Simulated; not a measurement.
# Pt2F8, PBE: a self-consistent calculation at fixed positions

Program: an electronic-structure code (development build), plane waves with its own PAW datasets. The cell is strained, with displaced atoms. It was generated, and needn't be a real material.

## Input

Lengths are in Å, energies in eV and positions fractional. Keys for the starting density, mixing and convergence are left out.

```yaml
crystal:
  lattice:
    - [-0.020285, 4.618414, 2.831396]
    - [0.033595, -4.632447, 2.854205]
    - [4.836711, -0.020811, -2.831628]
  atoms:
    - { symbol: Pt, position: [0.003775, 0.008652, 0.00284] }
    - { symbol: Pt, position: [0.747239, 0.246337, 0.502092] }
    - { symbol: F, position: [0.273261, 0.99994, 0.317166] }
    - { symbol: F, position: [0.687881, 0.961857, 0.682452] }
    - { symbol: F, position: [0.711003, 0.935777, 0.179772] }
    - { symbol: F, position: [0.75429, 0.526956, 0.819837] }
    - { symbol: F, position: [0.770141, 0.494817, 0.330415] }
    - { symbol: F, position: [0.1656, 0.442462, 0.678733] }
    - { symbol: F, position: [0.190286, 0.408052, 0.167054] }
    - { symbol: F, position: [0.246951, 0.014403, 0.826464] }
kpoints:
  mp_grid: { grid: [4, 4, 4], shift: [0.5, 0.0, 0.5] }
magnetization:
  spin_polarized: false
scf:
  occupations: { method: fermi_dirac }
  lower_state_search: "off"
hamiltonian:
  pseudopotentials: { kind: paw }
  xc: pbe
basis:
  ecutwfc: 420
```

## Result

- Free energy: -31502.6205 eV per cell, -3150.2620 eV per atom (its zero depends on the PAW datasets)
- Energy extrapolated to zero smearing: -31502.6194 eV per cell
- Valence electrons: 92
- k-points at the start of the run: 32
- Spin: not polarised

Electrons near each atom are the smooth valence density's integral over a sphere (radii in Å: Pt 1.40, F 0.96). The spheres may overlap, only waves up to 11 Å⁻¹ are summed, and the values aren't ionic charges.

| Atom | Electrons |
|---|---|
| Pt 1 | 17.76 |
| Pt 2 | 17.61 |
| F 3 | 6.70 |
| F 4 | 6.71 |
| F 5 | 6.68 |
| F 6 | 6.68 |
| F 7 | 6.73 |
| F 8 | 6.74 |
| F 9 | 6.80 |
| F 10 | 6.71 |

Long-wave Fourier components of the smooth valence density, as the integral over the cell of the density times exp(-iG·r), in electrons:

| h k l | d, Å | Re | Im |
|---|---|---|---|
| 0 0 1 | 4.843 | 0.46 | 0.24 |
| 1 -1 0 | 4.625 | -0.09 | 0.35 |
| 0 1 0 | 4.357 | 14.4 | -15.7 |
| 1 0 -1 | 4.328 | 14.2 | -15.1 |
| 0 1 -1 | 4.323 | 14.3 | 13.5 |
| 1 0 0 | 4.321 | 15.0 | 13.6 |
| 1 -1 -1 | 3.364 | 26.4 | 1.70 |
| 1 -1 1 | 3.326 | 25.8 | -0.23 |
| 1 1 -1 | 2.843 | -0.08 | -0.92 |
| 0 1 1 | 2.701 | 9.38 | 8.35 |
| 1 0 -2 | 2.687 | 9.08 | 9.92 |
| 1 0 1 | 2.682 | 9.52 | -10.4 |
| 0 1 -2 | 2.676 | 10.0 | -9.26 |
| 1 -2 0 | 2.624 | 7.33 | -7.95 |

This state isn't known to be the ground state.
